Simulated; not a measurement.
# TiO2Ag2, a composed functional: a self-consistent calculation at fixed positions

Program: an electronic-structure code (development build), plane waves with its own PAW datasets. The cell is a known structure type with other elements put in, at an estimated volume. It was generated, and needn't be a real material.

## Input

Lengths are in Å, energies in eV and positions fractional. Keys for the starting density, mixing and convergence are left out.

```yaml
crystal:
  lattice:
    - [0.0, 3.014084, 0.0]
    - [4.564393, 0.0, 0.0]
    - [2.282197, 1.507042, -4.958794]
  atoms:
    - { symbol: Ti, position: [0.0, 0.0, 0.0], spin: 1.0 }
    - { symbol: O, position: [0.3627, 0.8627, 0.2746] }
    - { symbol: O, position: [0.6373, 0.1373, 0.7254] }
    - { symbol: Ag, position: [0.35758, 0.35758, 0.28484] }
    - { symbol: Ag, position: [0.64242, 0.64242, 0.71516] }
kpoints:
  mp_grid: { grid: [4, 3, 2], shift: [0, 0, 0] }
magnetization:
  spin_polarized: true
scf:
  occupations: { method: fermi_dirac, width: 0.1072 }
hamiltonian:
  pseudopotentials: { kind: paw }
  xc: { exchange: pbesol, correlation: pbesol, exx: { coeff: 0.062 } }
basis:
  ecutwfc: 420
```

## Result

The hybrid ran on the mesh above. Its free energy and density were then corrected to a 6×4×4 mesh, by adding the change that a PBEsol run showed between the two meshes.

- Free energy: -18654.1290 eV per cell, -3730.8258 eV per atom (its zero depends on the PAW datasets)
- Valence electrons: 62
- Spin: collinear
- Total spin moment of the cell: about 0.2 μB

Electrons near each atom are the smooth valence density's integral over a sphere (radii in Å: Ti 1.40, O 0.95, Ag 1.40). The spheres may overlap, only waves up to 11 Å⁻¹ are summed, and the values aren't ionic charges. The spin moments are the program's own, from other spheres that don't overlap.

| Atom | Electrons | Spin moment, μB |
|---|---|---|
| Ti 1 | 11.23 | 0.14 |
| O 2 | 5.63 | -0.01 |
| O 3 | 5.63 | -0.01 |
| Ag 4 | 18.03 | 0.00 |
| Ag 5 | 18.03 | 0.00 |

Long-wave Fourier components of the smooth valence density, as its integral over the cell times exp(-iG·r), in electrons:

| h k l | d, Å | Re | Im |
|---|---|---|---|
| 0 0 1 | 4.959 | 1.03 | 0.00 |
| 0 1 0 | 4.146 | -3.48 | 0.00 |
| 0 1 1 | 4.146 | -3.48 | 0.00 |
| 1 0 0 | 2.884 | -14.0 | 0.00 |
| 1 0 1 | 2.884 | -14.0 | 0.00 |
| 0 1 2 | 2.677 | 20.3 | 0.00 |
| 0 1 -1 | 2.677 | 20.2 | 0.00 |
| 1 1 1 | 2.515 | 20.2 | 0.00 |
| 1 -1 0 | 2.515 | 20.2 | 0.00 |
| 0 0 2 | 2.479 | -20.7 | 0.00 |
| 0 2 1 | 2.282 | 32.6 | 0.00 |
| 1 -1 1 | 2.243 | 2.34 | 0.00 |
| 1 1 0 | 2.243 | 2.34 | 0.00 |
| 1 1 2 | 2.243 | 2.34 | 0.00 |

This state isn't known to be the ground state.
